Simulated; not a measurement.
# CH4, r2SCAN: a self-consistent calculation at fixed positions

Program: an electronic-structure code (development build), plane waves with its own PAW datasets. The system is an isolated atom, molecule or cluster in a periodic box.

## Input

Lengths are in Å, energies in eV and positions fractional. Keys for the starting density, mixing and convergence are left out.

```yaml
crystal:
  lattice:
    - [13.198244, 0.0, 0.0]
    - [0.0, 13.283742, 0.0]
    - [0.0, 0.0, 13.297506]
  atoms:
    - { symbol: C, position: [0.498734375, 0.501300274, 0.495041701] }
    - { symbol: H, position: [0.551262757, 0.445849062, 0.542162061] }
    - { symbol: H, position: [0.543796162, 0.554150938, 0.462200066] }
    - { symbol: H, position: [0.448737243, 0.52223043, 0.554612448] }
    - { symbol: H, position: [0.457594996, 0.451880246, 0.445387552] }
kpoints:
  mp_grid: { grid: [1, 1, 1], shift: [0.0, 0.0, 0.0] }
magnetization:
  spin_polarized: false
scf:
  occupations: { method: methfessel_paxton, width: 0.0482 }
  lower_state_search: "off"
hamiltonian:
  pseudopotentials: { kind: paw }
  xc: r2scan
basis:
  ecutwfc: 500
```

## Result

- Free energy: -316.3311 eV per cell, -63.2662 eV per atom (its zero depends on the PAW datasets)
- Energy extrapolated to zero smearing: -316.3311 eV per cell
- Valence electrons: 8
- k-points at the start of the run: 1
- Spin: not polarised

Electrons near each atom are the smooth valence density's integral over a sphere (radii in Å: C 1.06, H 0.66). The spheres may overlap, only waves up to 11 Å⁻¹ are summed, and the values aren't ionic charges.

| Atom | Electrons |
|---|---|
| C 1 | 4.62 |
| H 2 | 0.77 |
| H 3 | 0.96 |
| H 4 | 0.90 |
| H 5 | 0.89 |

Long-wave Fourier components of the smooth valence density, as its integral over the cell times exp(-iG·r), in electrons:

| h k l | d, Å | Re | Im |
|---|---|---|---|
| 0 0 1 | 13.297 | -7.63 | -0.10 |
| 0 1 0 | 13.284 | -7.64 | -0.12 |
| 1 0 0 | 13.198 | -7.63 | -0.02 |
| 0 1 1 | 9.398 | 7.31 | 0.20 |
| 0 1 -1 | 9.398 | 7.28 | 0.02 |
| 1 0 1 | 9.367 | 7.28 | 0.11 |
| 1 0 -1 | 9.367 | 7.30 | -0.10 |
| 1 1 0 | 9.363 | 7.29 | 0.15 |
| 1 -1 0 | 9.363 | 7.30 | -0.08 |
| 1 1 1 | 7.655 | -6.97 | -0.14 |
| 1 1 -1 | 7.655 | -6.96 | -0.10 |
| 1 -1 1 | 7.655 | -6.96 | -0.09 |
| 1 -1 -1 | 7.655 | -6.99 | 0.24 |
| 0 0 2 | 6.649 | 6.64 | 0.18 |

This state isn't known to be the ground state.
